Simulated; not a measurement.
# Al2Cu4Mn2, PBE: a self-consistent calculation at fixed positions

Program: an electronic-structure code (development build), plane waves with its own PAW datasets. The cell is disordered. It was generated, and needn't be a real material.

## Input

Lengths are in Å, energies in eV and positions fractional. Keys for the starting density, mixing and convergence are left out.

```yaml
crystal:
  lattice:
    - [5.311486, 0.415892, -0.49828]
    - [-0.28821, 4.961233, 0.777954]
    - [0.015775, 0.167438, 4.436572]
  atoms:
    - { symbol: Al, position: [0.974909, 0.304097, 0.165622] }
    - { symbol: Al, position: [0.500143, 0.920426, 0.590283] }
    - { symbol: Cu, position: [0.775725, 0.82998, 0.171068] }
    - { symbol: Cu, position: [0.608129, 0.3896, 0.421625] }
    - { symbol: Cu, position: [0.38047, 0.268797, 0.894062] }
    - { symbol: Cu, position: [0.001978, 0.562528, 0.650424] }
    - { symbol: Mn, position: [0.250476, 0.719292, 0.190798] }
    - { symbol: Mn, position: [0.985831, 0.053882, 0.701128] }
kpoints:
  mp_grid: { grid: [4, 4, 4], shift: [0.0, 0.5, 0.0] }
magnetization:
  spin_polarized: false
scf:
  occupations: { method: fermi_dirac }
  lower_state_search: "off"
hamiltonian:
  pseudopotentials: { kind: paw }
  xc: pbe
basis:
  ecutwfc: 420
```

## Result

- Free energy: -35370.4273 eV per cell, -4421.3034 eV per atom (its zero depends on the PAW datasets)
- Energy extrapolated to zero smearing: -35370.2476 eV per cell
- Valence electrons: 112
- k-points at the start of the run: 32
- Spin: not polarised

Electrons near each atom are the smooth valence density's integral over a sphere (radii in Å: Al 1.40, Cu 1.40, Mn 1.40). The spheres may overlap, only waves up to 11 Å⁻¹ are summed, and the values aren't ionic charges.

| Atom | Electrons |
|---|---|
| Al 1 | 2.34 |
| Al 2 | 2.13 |
| Cu 3 | 18.65 |
| Cu 4 | 18.74 |
| Cu 5 | 18.52 |
| Cu 6 | 18.78 |
| Mn 7 | 14.35 |
| Mn 8 | 14.56 |

Long-wave Fourier components of the smooth valence density, as its integral over the cell times exp(-iG·r), in electrons:

| h k l | d, Å | Re | Im |
|---|---|---|---|
| 1 0 0 | 5.330 | 7.09 | 4.19 |
| 0 1 0 | 4.936 | -12.0 | 1.23 |
| 0 0 1 | 4.340 | -3.11 | 1.06 |
| 1 1 0 | 3.663 | 1.15 | 26.7 |
| 0 1 1 | 3.624 | 41.7 | 3.39 |
| 1 -1 0 | 3.581 | 13.2 | -17.7 |
| 1 0 -1 | 3.523 | -21.8 | -32.7 |
| 1 0 1 | 3.227 | 4.69 | 4.84 |
| 1 -1 -1 | 3.081 | 8.72 | 9.14 |
| 0 1 -1 | 2.986 | -7.97 | 5.24 |
| 1 1 1 | 2.919 | -16.0 | -1.59 |
| 1 1 -1 | 2.693 | -15.6 | 23.1 |
| 2 0 0 | 2.665 | 4.86 | 6.14 |
| 1 -1 1 | 2.526 | 18.4 | 9.58 |

This state isn't known to be the ground state.
